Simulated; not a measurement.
# Os2B4, r2SCAN: a self-consistent calculation at fixed positions

Program: an electronic-structure code (development build), plane waves with its own PAW datasets. The cell is strained, with displaced atoms. It was generated, and needn't be a real material.

## Input

Lengths are in Å, energies in eV and positions fractional. Keys for the starting density, mixing and convergence are left out.

```yaml
crystal:
  lattice:
    - [4.758476, -0.024861, -0.009297]
    - [-0.015243, 2.917522, -0.013038]
    - [-0.00813, -0.018595, 4.159234]
  atoms:
    - { symbol: Os, position: [0.246002, 0.253299, 0.162955] }
    - { symbol: Os, position: [0.747181, 0.746233, 0.841036] }
    - { symbol: B, position: [0.053248, 0.24158, 0.623974] }
    - { symbol: B, position: [0.432315, 0.253159, 0.633683] }
    - { symbol: B, position: [0.558527, 0.750885, 0.367077] }
    - { symbol: B, position: [0.932653, 0.746702, 0.372631] }
kpoints:
  mp_grid: { grid: [4, 6, 4], shift: [0.5, 0.5, 0.0] }
magnetization:
  spin_polarized: false
scf:
  occupations: { method: methfessel_paxton, width: 0.1265 }
  lower_state_search: "off"
hamiltonian:
  pseudopotentials: { kind: paw }
  xc: r2scan
basis:
  ecutwfc: 500
```

## Result

- Free energy: -23422.5581 eV per cell, -3903.7597 eV per atom (its zero depends on the PAW datasets)
- Energy extrapolated to zero smearing: -23422.5574 eV per cell
- Valence electrons: 44
- k-points at the start of the run: 48
- Spin: not polarised

Electrons near each atom are the smooth valence density's integral over a sphere (radii in Å: Os 1.40, B 1.15). The spheres may overlap, only waves up to 11 Å⁻¹ are summed, and the values aren't ionic charges.

| Atom | Electrons |
|---|---|
| Os 1 | 15.27 |
| Os 2 | 15.26 |
| B 3 | 3.33 |
| B 4 | 3.27 |
| B 5 | 3.30 |
| B 6 | 3.34 |

Long-wave Fourier components of the smooth valence density, as the integral over the cell of the density times exp(-iG·r), in electrons:

| h k l | d, Å | Re | Im |
|---|---|---|---|
| 1 0 0 | 4.758 | 0.12 | 0.07 |
| 0 0 1 | 4.159 | 6.94 | -0.18 |
| 1 0 -1 | 3.138 | 14.4 | 0.49 |
| 1 0 1 | 3.125 | -14.5 | -0.13 |
| 0 1 0 | 2.917 | -0.38 | 0.01 |
| 1 -1 0 | 2.499 | 16.1 | 0.33 |
| 1 1 0 | 2.476 | -15.8 | -0.40 |
| 0 1 -1 | 2.398 | 9.02 | 0.14 |
| 2 0 0 | 2.379 | -11.2 | -0.40 |
| 0 1 1 | 2.378 | -9.27 | 0.17 |
| 1 -1 1 | 2.147 | 5.59 | 0.04 |
| 1 -1 -1 | 2.137 | 4.97 | 0.13 |
| 1 1 -1 | 2.136 | -5.47 | -0.24 |
| 1 1 1 | 2.118 | -5.09 | 0.05 |

This state isn't known to be the ground state.
